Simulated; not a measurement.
# Ru3B2Ce, PBE with spin-orbit coupling: a self-consistent calculation at fixed positions

Program: an electronic-structure code (development build), plane waves with its own PAW datasets. The cell matches entry 1510974 of the Crystallography Open Database, at 1.000 times its volume per atom.

## Input

Lengths are in Å, energies in eV and positions fractional. Keys for the starting density, mixing and convergence are left out.

```yaml
crystal:
  lattice:
    - [5.527, 0.0, 0.0]
    - [-2.7635, 4.78652, 0.0]
    - [0.0, 0.0, 2.991]
  atoms:
    - { symbol: Ru, position: [0.5, 0.0, 0.5], spin: 2, spin_axis: [1.0, 0.0, 0.0] }
    - { symbol: Ru, position: [0.5, 0.5, 0.5], spin: 2, spin_axis: [1.0, 0.0, 0.0] }
    - { symbol: Ru, position: [0.0, 0.5, 0.5], spin: 2, spin_axis: [1.0, 0.0, 0.0] }
    - { symbol: B, position: [0.3333, 0.6667, 0.0] }
    - { symbol: B, position: [0.6666, 0.3333, 0.0] }
    - { symbol: Ce, position: [0.0, 0.0, 0.0], spin: 1, spin_axis: [1.0, 0.0, 0.0] }
kpoints:
  mp_grid: { grid: [4, 4, 6], shift: [0.0, 0.0, 0.5] }
magnetization:
  noncollinear: true
  spin_orbit: true
scf:
  occupations: { method: methfessel_paxton, width: 0.0225 }
hamiltonian:
  pseudopotentials: { kind: paw_fr }
  xc: pbe
basis:
  ecutwfc: 420
```

## Result

- Free energy: -24537.0530 eV per cell, -4089.5088 eV per atom (its zero depends on the PAW datasets)
- Energy extrapolated to zero smearing: -24537.0530 eV per cell
- Valence electrons: 66
- k-points at the start of the run: 30
- Spin: spinor wavefunctions
- Total spin moment of the cell: about (0.1, 0.0, 0.0) μB

Electrons near each atom are the smooth valence density's integral over a sphere (radii in Å: Ru 1.40, B 1.15, Ce 1.40). The spheres may overlap, only waves up to 11 Å⁻¹ are summed, and the values aren't ionic charges. The spin moments are the program's own, under a smooth weight round each atom that overlaps its neighbours', so an atom can show some of a neighbour's spin and they needn't add up to the total.

| Atom | Electrons | Spin moment (x, y, z), μB |
|---|---|---|
| Ru 1 | 15.54 | 0.03, 0.00, 0.00 |
| Ru 2 | 15.53 | 0.03, 0.00, 0.00 |
| Ru 3 | 15.53 | 0.03, 0.00, 0.00 |
| B 4 | 3.20 | 0.00, 0.00, 0.00 |
| B 5 | 3.20 | 0.00, 0.00, 0.00 |
| Ce 6 | 9.49 | 0.03, 0.00, 0.00 |

Long-wave Fourier components of the smooth valence density, as its integral over the cell times exp(-iG·r), in electrons:

| h k l | d, Å | Re | Im |
|---|---|---|---|
| 1 0 0 | 4.787 | -7.20 | 0.00 |
| 1 -1 0 | 4.787 | -7.20 | 0.00 |
| 0 1 0 | 4.787 | -7.19 | 0.00 |
| 0 0 1 | 2.991 | -21.5 | 0.00 |
| 2 -1 0 | 2.764 | -2.79 | 0.00 |
| 1 1 0 | 2.764 | -2.79 | 0.00 |
| 1 -2 0 | 2.764 | -2.79 | 0.00 |
| 1 0 1 | 2.537 | 10.3 | 0.00 |
| 1 0 -1 | 2.537 | 10.3 | 0.00 |
| 1 -1 1 | 2.537 | 10.3 | 0.00 |
| 1 -1 -1 | 2.537 | 10.3 | 0.00 |
| 0 1 1 | 2.537 | 10.3 | 0.00 |
| 0 1 -1 | 2.537 | 10.3 | 0.00 |
| 2 0 0 | 2.393 | 24.3 | 0.00 |

This state isn't known to be the ground state. An open f shell has many self-consistent states, and a run often ends in a higher one.
